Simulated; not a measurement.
# Pt2Sn4, PBE: a self-consistent calculation at fixed positions

Program: an electronic-structure code (development build), plane waves with its own PAW datasets. The cell is strained, with displaced atoms. It was generated, and needn't be a real material.

## Input

Lengths are in Å, energies in eV and positions fractional. Keys for the starting density, mixing and convergence are left out.

```yaml
crystal:
  lattice:
    - [-6.597154, 3.260513, 3.262171]
    - [3.322269, 0.033848, 3.275707]
    - [3.334261, 3.310026, 0.021856]
  atoms:
    - { symbol: Pt, position: [0.990592, 0.026526, 0.016448] }
    - { symbol: Pt, position: [0.496338, 0.50045, 0.496563] }
    - { symbol: Sn, position: [0.117377, 0.396543, 0.352894] }
    - { symbol: Sn, position: [0.618255, 0.891517, 0.866649] }
    - { symbol: Sn, position: [0.366764, 0.166422, 0.082427] }
    - { symbol: Sn, position: [0.873336, 0.624472, 0.642644] }
kpoints:
  mp_grid: { grid: [3, 5, 5], shift: [0.5, 0.5, 0.5] }
magnetization:
  spin_polarized: false
scf:
  occupations: { method: fermi_dirac }
  lower_state_search: "off"
hamiltonian:
  pseudopotentials: { kind: paw }
  xc: pbe
basis:
  ecutwfc: 420
```

## Result

- Free energy: -49145.4054 eV per cell, -8190.9009 eV per atom (its zero depends on the PAW datasets)
- Energy extrapolated to zero smearing: -49145.3713 eV per cell
- Valence electrons: 92
- k-points at the start of the run: 38
- Spin: not polarised

Electrons near each atom are the smooth valence density's integral over a sphere (radii in Å: Pt 1.40, Sn 1.40). The spheres may overlap, only waves up to 11 Å⁻¹ are summed, and the values aren't ionic charges.

| Atom | Electrons |
|---|---|
| Pt 1 | 17.05 |
| Pt 2 | 17.02 |
| Sn 3 | 12.23 |
| Sn 4 | 12.22 |
| Sn 5 | 12.22 |
| Sn 6 | 12.24 |

Long-wave Fourier components of the smooth valence density, as its integral over the cell times exp(-iG·r), in electrons:

| h k l | d, Å | Re | Im |
|---|---|---|---|
| 1 0 0 | 7.572 | 0.40 | 0.30 |
| 1 -1 -1 | 4.011 | -1.57 | 4.07 |
| 0 0 1 | 3.970 | 3.00 | 0.61 |
| 0 1 0 | 3.940 | -2.42 | -3.52 |
| 0 1 1 | 3.831 | 25.3 | -3.23 |
| 1 0 -1 | 3.797 | 26.0 | 2.41 |
| 2 0 0 | 3.786 | 26.5 | 2.16 |
| 1 -1 0 | 3.779 | 25.6 | 3.45 |
| 2 -1 -1 | 3.313 | -12.2 | 0.82 |
| 1 0 1 | 3.289 | -10.9 | -4.32 |
| 1 1 0 | 3.267 | -11.3 | 1.96 |
| 1 1 1 | 3.029 | -1.51 | -3.34 |
| 2 0 -1 | 3.013 | 1.91 | 3.36 |
| 2 -1 0 | 3.008 | -2.30 | 0.44 |

This state isn't known to be the ground state.
